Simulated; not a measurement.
# Li4, r2SCAN: a self-consistent calculation at fixed positions

Program: an electronic-structure code (development build), plane waves with its own PAW datasets. The cell is a known structure type with other elements put in, at an estimated volume. It was generated, and needn't be a real material.

## Input

Lengths are in Å, energies in eV and positions fractional. Keys for the starting density, mixing and convergence are left out.

```yaml
crystal:
  lattice:
    - [-2.992781, 0.0, 0.0]
    - [0.0, -3.665132, 0.0]
    - [1.496391, 0.0, 4.50967]
  atoms:
    - { symbol: Li, position: [0.11, 0.94, 0.22] }
    - { symbol: Li, position: [0.61, 0.56, 0.22] }
    - { symbol: Li, position: [0.89, 0.06, 0.78] }
    - { symbol: Li, position: [0.39, 0.44, 0.78] }
kpoints:
  mp_grid: { grid: [6, 5, 4], shift: [0.5, 0.0, 0.0] }
magnetization:
  spin_polarized: false
scf:
  occupations: { method: fermi_dirac }
  lower_state_search: "off"
hamiltonian:
  pseudopotentials: { kind: paw }
  xc: r2scan
basis:
  ecutwfc: 500
```

## Result

- Free energy: -818.2620 eV per cell, -204.5655 eV per atom (its zero depends on the PAW datasets)
- Energy extrapolated to zero smearing: -818.2422 eV per cell
- Valence electrons: 12
- k-points at the start of the run: 36
- Spin: not polarised

Electrons near each atom are the smooth valence density's integral over a sphere (radii in Å: Li 1.40). The spheres may overlap, only waves up to 11 Å⁻¹ are summed, and the values aren't ionic charges.

| Atom | Electrons |
|---|---|
| Li 1 | 2.89 |
| Li 2 | 2.89 |
| Li 3 | 2.89 |
| Li 4 | 2.89 |

Long-wave Fourier components of the smooth valence density, as its integral over the cell times exp(-iG·r), in electrons:

| h k l | d, Å | Re | Im |
|---|---|---|---|
| 0 0 1 | 4.510 | 1.80 | 0.00 |
| 0 1 1 | 2.844 | 2.45 | 0.00 |
| 0 1 -1 | 2.844 | -2.45 | 0.00 |
| 0 0 2 | 2.255 | -5.73 | 0.00 |
| 1 1 -1 | 2.245 | 4.39 | 0.00 |
| 1 -1 -1 | 2.245 | 4.39 | 0.00 |
| 1 1 0 | 2.245 | 4.39 | 0.00 |
| 1 -1 0 | 2.245 | 4.39 | 0.00 |
| 0 1 2 | 1.921 | 0.80 | 0.00 |
| 0 1 -2 | 1.921 | -0.80 | 0.00 |
| 1 1 1 | 1.836 | -2.57 | 0.00 |
| 1 1 -2 | 1.836 | -2.57 | 0.00 |
| 1 -1 1 | 1.836 | -2.57 | 0.00 |
| 1 -1 -2 | 1.836 | -2.57 | 0.00 |

This state isn't known to be the ground state.
